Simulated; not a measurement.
# CuMn2P2O8H, r2SCAN +U: a self-consistent calculation at fixed positions

Program: an electronic-structure code (development build), plane waves with its own PAW datasets. The cell is a crystal's, with a point defect. It was generated, and needn't be a real material. It carries a charge of +1 e.

## Input

Lengths are in Å, energies in eV and positions fractional. Keys for the starting density, mixing and convergence are left out.

```yaml
crystal:
  lattice:
    - [4.86756, 0.041774, -0.007784]
    - [1.990391, 5.416076, -0.050962]
    - [0.403487, 2.027161, 6.556205]
  atoms:
    - { symbol: Cu, position: [0.501694, 0.991458, 0.492823], spin: 1.0 }
    - { symbol: Mn, position: [0.215256, 0.743657, 0.199839], spin: -4.5 }
    - { symbol: Mn, position: [0.783336, 0.278261, 0.810868], spin: -4.5 }
    - { symbol: P, position: [0.865715, 0.334722, 0.288029], spin: 0.0 }
    - { symbol: P, position: [0.144264, 0.659938, 0.706623], spin: 0.0 }
    - { symbol: O, position: [0.180487, 0.330272, 0.341617], spin: 0.0 }
    - { symbol: O, position: [0.815189, 0.682671, 0.668569], spin: 0.0 }
    - { symbol: O, position: [0.737548, 0.238478, 0.482536], spin: 0.0 }
    - { symbol: O, position: [0.271121, 0.772289, 0.511515], spin: 0.0 }
    - { symbol: O, position: [0.885623, 0.147871, 0.139603], spin: 0.0 }
    - { symbol: O, position: [0.113356, 0.849627, 0.854012], spin: 0.0 }
    - { symbol: O, position: [0.67022, 0.635894, 0.163695], spin: 0.0 }
    - { symbol: O, position: [0.329299, 0.353877, 0.832209], spin: 0.0 }
    - { symbol: H, position: [0.581959, 0.019358, 0.133682], spin: 0.0 }
kpoints:
  mp_grid: { grid: [4, 4, 3], shift: [0.0, 0.0, 0.5] }
magnetization:
  spin_polarized: true
scf:
  occupations: { method: fermi_dirac }
hamiltonian:
  pseudopotentials: { kind: paw }
  xc: r2scan
  hubbard:
    projectors: all-electron-ortho-atomic
    sites:
      - { species: Cu, l: d, u: 6.2, j: 0.6 }
      - { species: Mn, l: d, u: 3.37, j: 0.63 }
total_charge: 1
basis:
  ecutwfc: 500
```

## Result

- Free energy: -20528.6075 eV per cell, -1466.3291 eV per atom (its zero depends on the PAW datasets)
- Energy extrapolated to zero smearing: -20528.5654 eV per cell
- Valence electrons: 107
- k-points at the start of the run: 26
- Spin: collinear
- Total spin moment of the cell: about -9.0 μB

Electrons near each atom are the smooth valence density's integral over a sphere (radii in Å: Cu 1.40, Mn 1.40, P 1.39, O 0.95, H 0.66). The spheres may overlap, only waves up to 11 Å⁻¹ are summed, and the values aren't ionic charges. The spin moments are the program's own, from other spheres that don't overlap.

| Atom | Electrons | Spin moment, μB |
|---|---|---|
| Cu 1 | 18.40 | 0.77 |
| Mn 2 | 13.69 | -4.21 |
| Mn 3 | 13.68 | -4.22 |
| P 4 | 8.65 | -0.01 |
| P 5 | 8.45 | -0.01 |
| O 6 | 5.83 | 0.04 |
| O 7 | 5.84 | 0.05 |
| O 8 | 5.95 | 0.03 |
| O 9 | 5.96 | 0.03 |
| O 10 | 5.73 | 0.01 |
| O 11 | 5.74 | 0.05 |
| O 12 | 5.73 | 0.01 |
| O 13 | 5.72 | 0.02 |
| H 14 | 0.35 | -0.22 |

Long-wave Fourier components of the smooth valence density, as the integral over the cell of the density times exp(-iG·r), in electrons:

| h k l | d, Å | Re | Im |
|---|---|---|---|
| 0 0 1 | 6.574 | -14.1 | -1.40 |
| 0 1 0 | 5.173 | 7.26 | 1.02 |
| 0 1 1 | 4.786 | -5.00 | -3.92 |
| 1 0 0 | 4.549 | -2.04 | 0.48 |
| 1 1 0 | 4.232 | 13.7 | -2.14 |
| 1 1 1 | 3.914 | 15.6 | 0.35 |
| 1 0 -1 | 3.826 | 29.1 | 0.27 |
| 1 0 1 | 3.661 | 5.67 | 2.04 |
| 0 1 -1 | 3.595 | -22.9 | 0.64 |
| 0 0 2 | 3.287 | -6.45 | 2.46 |
| 1 1 -1 | 3.285 | 26.1 | 0.64 |
| 0 1 2 | 3.224 | 45.2 | -1.09 |
| 1 -1 0 | 2.942 | -32.6 | -0.34 |
| 1 -1 -1 | 2.903 | 7.65 | -3.23 |

This state isn't known to be the ground state.
